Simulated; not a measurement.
# CrNbCo, PBE with spin-orbit coupling: a self-consistent calculation at fixed positions

Program: an electronic-structure code (development build), plane waves with its own PAW datasets. The cell is a known structure type with other elements put in, at an estimated volume. It was generated, and needn't be a real material.

## Input

Lengths are in Å, energies in eV and positions fractional. Keys for the starting density, mixing and convergence are left out.

```yaml
crystal:
  lattice:
    - [0.0, 2.70901725, 2.70901725]
    - [2.70901725, 0.0, 2.70901725]
    - [2.70901725, 2.70901725, 0.0]
  atoms:
    - { symbol: Cr, position: [0.25, 0.25, 0.25], spin: 3, spin_axis: [0.70711, 0.70711, 0.0] }
    - { symbol: Nb, position: [0.0, 0.0, 0.0], spin: 1, spin_axis: [0.70711, 0.70711, 0.0] }
    - { symbol: Co, position: [0.5, 0.5, 0.5], spin: 3, spin_axis: [0.70711, 0.70711, 0.0] }
kpoints:
  mp_grid: { grid: [6, 6, 6], shift: [0.0, 0.0, 0.0] }
magnetization:
  noncollinear: true
  spin_orbit: true
scf:
  occupations: { method: fermi_dirac }
hamiltonian:
  pseudopotentials: { kind: paw_fr }
  xc: pbe
basis:
  ecutwfc: 420
```

## Result

- Free energy: -13054.7569 eV per cell, -4351.5856 eV per atom (its zero depends on the PAW datasets)
- Energy extrapolated to zero smearing: -13054.6923 eV per cell
- Valence electrons: 44
- k-points at the start of the run: 75
- Spin: spinor wavefunctions, with every site's spin moment under 0.01 μB

Electrons near each atom are the smooth valence density's integral over a sphere (radii in Å: Cr 1.40, Nb 1.40, Co 1.39). The spheres may overlap, only waves up to 11 Å⁻¹ are summed, and the values aren't ionic charges.

| Atom | Electrons |
|---|---|
| Cr 1 | 14.60 |
| Nb 2 | 11.99 |
| Co 3 | 17.26 |

Long-wave Fourier components of the smooth valence density, as the integral over the cell of the density times exp(-iG·r), in electrons:

| h k l | d, Å | Re | Im |
|---|---|---|---|
| 0 1 0 | 3.128 | -5.73 | -9.70 |
| 1 0 0 | 3.128 | -5.73 | -9.70 |
| 1 1 1 | 3.128 | -5.73 | 9.70 |
| 0 0 1 | 3.128 | -5.73 | -9.70 |
| 0 1 1 | 2.709 | 9.13 | 0.00 |
| 1 0 1 | 2.709 | 9.13 | 0.00 |
| 1 1 0 | 2.709 | 9.13 | 0.00 |
| 1 -1 0 | 1.916 | 18.9 | 0.00 |
| 0 1 -1 | 1.916 | 18.9 | 0.00 |
| 1 0 -1 | 1.916 | 18.9 | 0.00 |
| 1 1 2 | 1.916 | 18.9 | 0.00 |
| 1 2 1 | 1.916 | 18.9 | 0.00 |
| 2 1 1 | 1.916 | 18.9 | 0.00 |
| 0 2 1 | 1.634 | -5.45 | 5.03 |

This state isn't known to be the ground state.
